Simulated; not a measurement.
# Au2La2, PBE: a self-consistent calculation at fixed positions

Program: an electronic-structure code (development build), plane waves with its own PAW datasets. The cell is a crystal's, with a point defect. It was generated, and needn't be a real material.

## Input

Lengths are in Å, energies in eV and positions fractional. Keys for the starting density, mixing and convergence are left out.

```yaml
crystal:
  lattice:
    - [3.778077, 0.013076, -3.836055]
    - [0.032885, 3.829531, 0.019809]
    - [3.742776, 0.052694, 3.800755]
  atoms:
    - { symbol: Au, position: [0.018742, 0.430209, 0.464066] }
    - { symbol: La, position: [0.441622, 0.502123, 0.048401] }
    - { symbol: La, position: [0.967698, 0.055665, 0.951098] }
    - { symbol: Au, position: [0.52659, 0.96525, 0.506892] }
kpoints:
  mp_grid: { grid: [4, 5, 4], shift: [0.5, 0.5, 0.5] }
magnetization:
  spin_polarized: false
scf:
  occupations: { method: cold, width: 0.0417 }
  lower_state_search: "off"
hamiltonian:
  pseudopotentials: { kind: paw }
  xc: pbe
basis:
  ecutwfc: 420
```

## Result

- Free energy: -38799.9491 eV per cell, -9699.9873 eV per atom (its zero depends on the PAW datasets)
- Energy extrapolated to zero smearing: -38799.9491 eV per cell
- Valence electrons: 60
- k-points at the start of the run: 40
- Spin: not polarised

Electrons near each atom are the smooth valence density's integral over a sphere (radii in Å: Au 1.40, La 1.40). The spheres may overlap, only waves up to 11 Å⁻¹ are summed, and the values aren't ionic charges.

| Atom | Electrons |
|---|---|
| Au 1 | 17.76 |
| La 2 | 8.32 |
| La 3 | 8.34 |
| Au 4 | 17.73 |

Long-wave Fourier components of the smooth valence density, as its integral over the cell times exp(-iG·r), in electrons:

| h k l | d, Å | Re | Im |
|---|---|---|---|
| 1 0 0 | 5.383 | 0.47 | -0.44 |
| 0 0 1 | 5.333 | -17.3 | -2.92 |
| 0 1 0 | 3.829 | 0.67 | -4.80 |
| 1 0 -1 | 3.818 | 1.91 | -1.12 |
| 1 0 1 | 3.760 | -0.90 | -2.06 |
| 0 1 1 | 3.140 | -2.21 | 6.53 |
| 1 1 0 | 3.128 | -15.6 | -3.62 |
| 1 -1 0 | 3.113 | -14.1 | 14.7 |
| 0 1 -1 | 3.082 | -0.55 | -4.33 |
| 1 -1 -1 | 2.718 | 23.2 | -8.20 |
| 1 1 1 | 2.706 | 26.1 | 6.30 |
| 2 0 0 | 2.692 | 25.5 | -2.52 |
| 1 1 -1 | 2.690 | 26.3 | 2.56 |
| 0 0 2 | 2.666 | 25.1 | 3.68 |

This state isn't known to be the ground state.
